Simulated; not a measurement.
# Si2O6Na4, PBE: a self-consistent calculation at fixed positions

Program: an electronic-structure code (development build), plane waves with its own PAW datasets. The cell is a slab in vacuum. It was generated, and needn't be a real material.

## Input

Lengths are in Å, energies in eV and positions fractional. Keys for the starting density, mixing and convergence are left out.

```yaml
crystal:
  lattice:
    - [6.019774, 0.0, 0.0]
    - [0.010891, -4.8415, 0.0]
    - [0.0, 0.0, 15.708139]
  atoms:
    - { symbol: Si, position: [0.932693, 0.456473, 0.162381] }
    - { symbol: Si, position: [0.589963, 0.947428, 0.168795] }
    - { symbol: O, position: [0.064439, 0.504462, 0.258668] }
    - { symbol: O, position: [0.464915, 0.010932, 0.076958] }
    - { symbol: O, position: [0.044979, 0.494533, 0.08429] }
    - { symbol: O, position: [0.475726, 0.016109, 0.264965] }
    - { symbol: Na, position: [0.107478, 0.00491, 0.278545] }
    - { symbol: Na, position: [0.41455, 0.50361, 0.054442] }
    - { symbol: Na, position: [0.096274, 0.008007, 0.046734] }
    - { symbol: Na, position: [0.42144, 0.506046, 0.280353] }
    - { symbol: O, position: [0.84052, 0.105769, 0.169147] }
    - { symbol: O, position: [0.673438, 0.609914, 0.172972] }
kpoints:
  mp_grid: { grid: [3, 4, 1], shift: [0.5, 0.5, 0.0] }
magnetization:
  spin_polarized: false
scf:
  occupations: { method: fermi_dirac }
  lower_state_search: "off"
hamiltonian:
  pseudopotentials: { kind: paw }
  xc: pbe
basis:
  ecutwfc: 420
```

## Result

- Free energy: -10631.9936 eV per cell, -885.9995 eV per atom (its zero depends on the PAW datasets)
- Energy extrapolated to zero smearing: -10631.9936 eV per cell
- Valence electrons: 80
- k-points at the start of the run: 6
- Spin: not polarised

Electrons near each atom are the smooth valence density's integral over a sphere (radii in Å: Si 1.40, O 0.95, Na 1.40). The spheres may overlap, only waves up to 11 Å⁻¹ are summed, and the values aren't ionic charges.

| Atom | Electrons |
|---|---|
| Si 1 | 7.11 |
| Si 2 | 6.32 |
| O 3 | 5.71 |
| O 4 | 5.75 |
| O 5 | 5.97 |
| O 6 | 5.72 |
| Na 7 | 8.37 |
| Na 8 | 8.32 |
| Na 9 | 8.29 |
| Na 10 | 8.42 |
| O 11 | 5.87 |
| O 12 | 5.88 |

Long-wave Fourier components of the smooth valence density, as its integral over the cell times exp(-iG·r), in electrons:

| h k l | d, Å | Re | Im |
|---|---|---|---|
| 0 0 1 | 15.708 | 32.6 | -57.8 |
| 0 0 2 | 7.854 | -17.3 | -27.6 |
| 1 0 0 | 6.020 | -1.01 | -11.1 |
| 1 0 1 | 5.621 | -4.69 | -2.09 |
| 1 0 -1 | 5.621 | 5.63 | -3.89 |
| 0 0 3 | 5.236 | 4.62 | 1.15 |
| 0 1 0 | 4.841 | 0.03 | -0.94 |
| 1 0 2 | 4.778 | 6.32 | -4.37 |
| 1 0 -2 | 4.778 | -5.19 | -2.29 |
| 0 1 1 | 4.627 | -0.29 | -0.10 |
| 0 1 -1 | 4.627 | 0.61 | -1.23 |
| 0 1 2 | 4.121 | 0.44 | 0.60 |
| 0 1 -2 | 4.121 | 1.34 | -1.43 |
| 1 0 3 | 3.951 | -1.96 | -20.2 |

This state isn't known to be the ground state.
